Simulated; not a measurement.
# Lu10Si10Au10, a composed functional: a self-consistent calculation at fixed positions

Program: an electronic-structure code (development build), plane waves with its own PAW datasets. The cell is a slab in vacuum. It was generated, and needn't be a real material.

## Input

Lengths are in Å, energies in eV and positions fractional. Keys for the starting density, mixing and convergence are left out.

```yaml
crystal:
  lattice:
    - [4.239049, 0.0, 0.0]
    - [1.963258, -3.505404, 0.0]
    - [0.0, 0.0, 44.700553]
  atoms:
    - { symbol: Lu, position: [0.025148, 0.97502, 0.023842] }
    - { symbol: Lu, position: [0.907809, 0.107917, 0.170321] }
    - { symbol: Lu, position: [0.980319, 0.117853, 0.329036] }
    - { symbol: Lu, position: [0.953548, 0.223143, 0.47937] }
    - { symbol: Lu, position: [0.945462, 0.228463, 0.631024] }
    - { symbol: Lu, position: [0.949684, 0.118231, 0.090098] }
    - { symbol: Lu, position: [0.908885, 0.126758, 0.249228] }
    - { symbol: Lu, position: [0.901183, 0.174372, 0.401046] }
    - { symbol: Lu, position: [0.933398, 0.20522, 0.556437] }
    - { symbol: Lu, position: [0.93283, 0.260347, 0.705814] }
    - { symbol: Si, position: [0.282587, 0.3568, 0.063771] }
    - { symbol: Si, position: [0.349803, 0.457733, 0.21732] }
    - { symbol: Si, position: [0.241525, 0.478248, 0.3696] }
    - { symbol: Si, position: [0.206031, 0.635002, 0.516488] }
    - { symbol: Si, position: [0.247143, 0.65789, 0.674394] }
    - { symbol: Si, position: [0.27909, 0.344638, 0.121112] }
    - { symbol: Si, position: [0.26924, 0.519475, 0.28254] }
    - { symbol: Si, position: [0.207262, 0.564674, 0.434978] }
    - { symbol: Si, position: [0.200939, 0.613839, 0.58673] }
    - { symbol: Si, position: [0.146091, 0.738861, 0.737372] }
    - { symbol: Au, position: [0.666035, 0.709334, 0.048087] }
    - { symbol: Au, position: [0.618844, 0.771851, 0.203302] }
    - { symbol: Au, position: [0.622695, 0.801649, 0.351058] }
    - { symbol: Au, position: [0.576781, 0.943319, 0.51174] }
    - { symbol: Au, position: [0.570451, 0.900062, 0.665769] }
    - { symbol: Au, position: [0.683744, 0.711273, 0.137396] }
    - { symbol: Au, position: [0.695434, 0.766241, 0.290872] }
    - { symbol: Au, position: [0.560623, 0.884608, 0.440567] }
    - { symbol: Au, position: [0.585093, 0.945037, 0.598642] }
    - { symbol: Au, position: [0.556275, 0.964005, 0.757545] }
kpoints:
  mp_grid: { grid: [5, 5, 1], shift: [0.0, 0.0, 0.0] }
magnetization:
  spin_polarized: false
scf:
  occupations: { method: fermi_dirac }
  lower_state_search: "off"
hamiltonian:
  pseudopotentials: { kind: paw }
  xc: { exchange: r2scan, correlation: pbesol }
basis:
  ecutwfc: 500
```

## Result

- Free energy: -285748.4511 eV per cell, -9524.9484 eV per atom (its zero depends on the PAW datasets)
- Energy extrapolated to zero smearing: -285748.3218 eV per cell
- Valence electrons: 480
- k-points at the start of the run: 13
- Spin: not polarised

Electrons near each atom are the smooth valence density's integral over a sphere (radii in Å: Lu 1.40, Si 1.40, Au 1.40). The spheres may overlap, only waves up to 11 Å⁻¹ are summed, and the values aren't ionic charges.

| Atom | Electrons |
|---|---|
| Lu 1 | 23.14 |
| Lu 2 | 23.14 |
| Lu 3 | 23.33 |
| Lu 4 | 23.13 |
| Lu 5 | 23.13 |
| Lu 6 | 23.39 |
| Lu 7 | 23.16 |
| Lu 8 | 23.12 |
| Lu 9 | 23.13 |
| Lu 10 | 23.26 |
| Si 11 | 4.07 |
| Si 12 | 4.02 |
| Si 13 | 3.75 |
| Si 14 | 3.94 |
| Si 15 | 4.31 |
| Si 16 | 3.92 |
| Si 17 | 4.02 |
| Si 18 | 3.89 |
| Si 19 | 3.94 |
| Si 20 | 3.70 |
| Au 21 | 18.48 |
| Au 22 | 18.40 |
| Au 23 | 18.44 |
| Au 24 | 18.38 |
| Au 25 | 18.47 |
| Au 26 | 18.35 |
| Au 27 | 18.44 |
| Au 28 | 18.35 |
| Au 29 | 18.37 |
| Au 30 | 17.86 |

Long-wave Fourier components of the smooth valence density, as the integral over the cell of the density times exp(-iG·r), in electrons:

| h k l | d, Å | Re | Im |
|---|---|---|---|
| 0 0 1 | 44.701 | -96.4 | -90.2 |
| 0 0 2 | 22.350 | -6.56 | -97.1 |
| 0 0 3 | 14.900 | 37.0 | -43.1 |
| 0 0 4 | 11.175 | 5.52 | -11.4 |
| 0 0 5 | 8.940 | -12.2 | -16.2 |
| 0 0 6 | 7.450 | 10.7 | -23.9 |
| 0 0 7 | 6.386 | -6.30 | -49.4 |
| 0 0 8 | 5.588 | -2.24 | -14.0 |
| 0 0 9 | 4.967 | -8.10 | -10.2 |
| 0 0 10 | 4.470 | -15.9 | -13.8 |
| 0 0 11 | 4.064 | -12.1 | 0.45 |
| 0 0 12 | 3.725 | 23.4 | -15.0 |
| 1 0 0 | 3.699 | 77.3 | 133 |
| 1 0 1 | 3.686 | 42.4 | -54.6 |

This state isn't known to be the ground state.
